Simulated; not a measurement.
# F6IrLu, PBEsol with spin-orbit coupling: a self-consistent calculation at fixed positions

Program: an electronic-structure code (development build), plane waves with its own PAW datasets. The cell is a known structure type with other elements put in, then strained and with its atoms displaced. It was generated, and needn't be a real material.

## Input

Lengths are in Å, energies in eV and positions fractional. Keys for the starting density, mixing and convergence are left out.

```yaml
crystal:
  lattice:
    - [5.657963, -0.000726, -0.004012]
    - [-2.82961, 4.89894, 0.000243]
    - [-2.832664, 1.63146, 4.898333]
  atoms:
    - { symbol: F, position: [0.350074, 0.24505, 0.26706] }
    - { symbol: F, position: [0.739338, 0.84179, 0.238894] }
    - { symbol: F, position: [0.176684, 0.646023, 0.271577] }
    - { symbol: F, position: [0.691032, 0.760555, 0.742588] }
    - { symbol: F, position: [0.257123, 0.170223, 0.720673] }
    - { symbol: F, position: [0.853947, 0.324322, 0.757502] }
    - { symbol: Ir, position: [0.00023, 0.034889, 0.986274], spin: 1, spin_axis: [-0.48102, 0.27704, 0.83179] }
    - { symbol: Lu, position: [0.509463, 0.510355, 0.488956] }
kpoints:
  mp_grid: { grid: [4, 4, 4], shift: [0.0, 0.0, 0.5] }
magnetization:
  noncollinear: true
  spin_orbit: true
scf:
  occupations: { method: fermi_dirac }
hamiltonian:
  pseudopotentials: { kind: paw_fr }
  xc: pbesol
basis:
  ecutwfc: 420
```

## Result

- Free energy: -31263.6904 eV per cell, -3907.9613 eV per atom (its zero depends on the PAW datasets)
- Energy extrapolated to zero smearing: -31263.6860 eV per cell
- Valence electrons: 84
- k-points at the start of the run: 64
- Spin: spinor wavefunctions, with every site's spin moment under 0.01 μB

Electrons near each atom are the smooth valence density's integral over a sphere (radii in Å: F 0.96, Ir 1.40, Lu 1.40). The spheres may overlap, only waves up to 11 Å⁻¹ are summed, and the values aren't ionic charges.

| Atom | Electrons |
|---|---|
| F 1 | 6.72 |
| F 2 | 6.71 |
| F 3 | 6.71 |
| F 4 | 6.70 |
| F 5 | 6.69 |
| F 6 | 6.81 |
| Ir 7 | 15.79 |
| Lu 8 | 23.46 |

Long-wave Fourier components of the smooth valence density, as its integral over the cell times exp(-iG·r), in electrons:

| h k l | d, Å | Re | Im |
|---|---|---|---|
| 0 0 1 | 4.897 | -9.91 | -0.36 |
| 1 -1 -1 | 4.650 | -9.13 | 3.00 |
| 0 1 0 | 4.648 | -7.45 | -2.33 |
| 1 0 0 | 4.645 | -7.64 | 1.26 |
| 1 0 -1 | 4.079 | 40.9 | -3.29 |
| 1 -1 0 | 4.075 | 40.2 | 4.40 |
| 0 1 1 | 4.074 | 40.4 | 0.04 |
| 1 -1 -2 | 2.940 | 19.2 | 0.30 |
| 0 1 -1 | 2.939 | 18.5 | -5.13 |
| 1 0 1 | 2.936 | 19.0 | 5.68 |
| 2 -1 -1 | 2.829 | 14.9 | 0.14 |
| 1 -2 -1 | 2.829 | 11.1 | 5.39 |
| 1 1 0 | 2.828 | 11.4 | -2.46 |
| 1 0 -2 | 2.522 | -8.02 | 0.46 |

This state isn't known to be the ground state.
